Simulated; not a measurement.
# Si2Al3Dy2, r2SCAN: a self-consistent calculation at fixed positions

Program: an electronic-structure code (development build), plane waves with its own PAW datasets. The cell is a slab in vacuum. It was generated, and needn't be a real material.

## Input

Lengths are in Å, energies in eV and positions fractional. Keys for the starting density, mixing and convergence are left out.

```yaml
crystal:
  lattice:
    - [5.686753, 0.0, 0.0]
    - [1.367121, 6.5474, 0.0]
    - [0.0, 0.0, 15.683157]
  atoms:
    - { symbol: Si, position: [0.946211, 0.38102, 0.208022] }
    - { symbol: Si, position: [0.601736, 0.665268, 0.159125] }
    - { symbol: Al, position: [0.584382, 0.87835, 0.023447] }
    - { symbol: Al, position: [0.281464, 0.146741, 0.108411] }
    - { symbol: Dy, position: [0.145226, 0.689642, 0.092256], spin: 5.0 }
    - { symbol: Dy, position: [0.679262, 0.334275, 0.045852], spin: 5.0 }
    - { symbol: Al, position: [0.807327, 0.031774, 0.177154] }
kpoints:
  mp_grid: { grid: [3, 3, 1], shift: [0.5, 0.0, 0.0] }
magnetization:
  spin_polarized: true
scf:
  occupations: { method: fermi_dirac }
hamiltonian:
  pseudopotentials: { kind: paw }
  xc: r2scan
basis:
  ecutwfc: 500
```

## Result

- Free energy: -24132.1199 eV per cell, -3447.4457 eV per atom (its zero depends on the PAW datasets)
- Energy extrapolated to zero smearing: -24131.9621 eV per cell
- Valence electrons: 57
- k-points at the start of the run: 5
- Spin: collinear
- Total spin moment of the cell: about 9.9 μB

Electrons near each atom are the smooth valence density's integral over a sphere (radii in Å: Si 1.40, Al 1.40, Dy 1.40). The spheres may overlap, only waves up to 11 Å⁻¹ are summed, and the values aren't ionic charges. The spin moments are the program's own, from other spheres that don't overlap.

| Atom | Electrons | Spin moment, μB |
|---|---|---|
| Si 1 | 3.05 | 0.01 |
| Si 2 | 3.23 | -0.01 |
| Al 3 | 1.96 | 0.00 |
| Al 4 | 1.90 | 0.01 |
| Dy 5 | 17.79 | 4.68 |
| Dy 6 | 17.84 | 4.65 |
| Al 7 | 1.87 | 0.01 |

Long-wave Fourier components of the smooth valence density, as its integral over the cell times exp(-iG·r), in electrons:

| h k l | d, Å | Re | Im |
|---|---|---|---|
| 0 0 1 | 15.683 | 44.3 | -28.0 |
| 0 0 2 | 7.842 | 19.7 | -36.5 |
| 0 1 0 | 6.547 | -14.3 | 1.16 |
| 0 1 1 | 6.042 | -8.12 | 6.77 |
| 0 1 -1 | 6.042 | -15.2 | -6.77 |
| 1 0 0 | 5.567 | 2.00 | 5.24 |
| 1 0 1 | 5.246 | -0.70 | 0.54 |
| 1 0 -1 | 5.246 | -0.22 | 8.95 |
| 0 0 3 | 5.228 | 2.49 | -29.9 |
| 0 1 2 | 5.026 | -0.51 | 5.53 |
| 0 1 -2 | 5.026 | -12.6 | -13.8 |
| 1 1 0 | 4.747 | 20.6 | 8.12 |
| 1 1 1 | 4.543 | 23.0 | 0.64 |
| 1 1 -1 | 4.543 | 15.5 | 15.4 |

This state isn't known to be the ground state. An open f shell has many self-consistent states, and a run often ends in a higher one.
